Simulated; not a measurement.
# Cu2S6Ta2, PBE: a self-consistent calculation at fixed positions

Program: an electronic-structure code (development build), plane waves with its own PAW datasets. The cell is a known structure type with other elements put in, at an estimated volume. It was generated, and needn't be a real material.

## Input

Lengths are in Å, energies in eV and positions fractional. Keys for the starting density, mixing and convergence are left out.

```yaml
crystal:
  lattice:
    - [3.32665594, 0.0, 0.0]
    - [1.66332797, -6.92866851, 0.0]
    - [0.0, 0.0, -7.63647564]
  atoms:
    - { symbol: Cu, position: [0.998, 0.004, 0.75] }
    - { symbol: Cu, position: [0.002, 0.996, 0.25] }
    - { symbol: S, position: [0.893, 0.214, 0.015] }
    - { symbol: S, position: [0.107, 0.786, 0.515] }
    - { symbol: S, position: [0.675, 0.65, 0.836] }
    - { symbol: S, position: [0.325, 0.35, 0.336] }
    - { symbol: Ta, position: [0.2621, 0.4758, 0.012] }
    - { symbol: Ta, position: [0.7379, 0.5242, 0.512] }
    - { symbol: S, position: [0.668, 0.664, 0.186] }
    - { symbol: S, position: [0.332, 0.336, 0.686] }
kpoints:
  mp_grid: { grid: [6, 3, 3], shift: [0.0, 0.5, 0.5] }
magnetization:
  spin_polarized: true
  magnetic_field: 270.17
scf:
  occupations: { method: gaussian, width: 0.0109 }
hamiltonian:
  pseudopotentials: { kind: paw }
  xc: pbe
basis:
  ecutwfc: 420
```

## Result

- Free energy: -38533.1329 eV per cell, -3853.3133 eV per atom (its zero depends on the PAW datasets)
- Energy extrapolated to zero smearing: -38533.1329 eV per cell
- Valence electrons: 100
- k-points at the start of the run: 20
- Spin: collinear, with every site's spin moment under 0.01 μB

Electrons near each atom are the smooth valence density's integral over a sphere (radii in Å: Cu 1.40, S 1.32, Ta 1.40). The spheres may overlap, only waves up to 11 Å⁻¹ are summed, and the values aren't ionic charges.

| Atom | Electrons |
|---|---|
| Cu 1 | 18.20 |
| Cu 2 | 18.20 |
| S 3 | 5.51 |
| S 4 | 5.51 |
| S 5 | 5.52 |
| S 6 | 5.52 |
| Ta 7 | 11.36 |
| Ta 8 | 11.36 |
| S 9 | 5.46 |
| S 10 | 5.46 |

Long-wave Fourier components of the smooth valence density, as the integral over the cell of the density times exp(-iG·r), in electrons:

| h k l | d, Å | Re | Im |
|---|---|---|---|
| 0 1 0 | 6.929 | 4.74 | 0.00 |
| 0 1 1 | 5.131 | 0.66 | -4.98 |
| 0 1 -1 | 5.131 | -0.66 | -4.98 |
| 0 0 2 | 3.818 | -16.9 | -2.65 |
| 0 2 0 | 3.464 | 34.4 | 0.00 |
| 0 1 2 | 3.344 | -39.4 | 0.97 |
| 0 1 -2 | 3.344 | -39.4 | -0.97 |
| 1 0 0 | 3.235 | 28.0 | 0.00 |
| 1 1 0 | 3.235 | 28.0 | 0.00 |
| 0 2 1 | 3.155 | 1.57 | -3.07 |
| 0 2 -1 | 3.155 | -1.57 | -3.07 |
| 1 0 1 | 2.978 | -0.84 | -5.49 |
| 1 0 -1 | 2.978 | 0.84 | -5.49 |
| 1 1 1 | 2.978 | 0.84 | 5.49 |

This state isn't known to be the ground state.
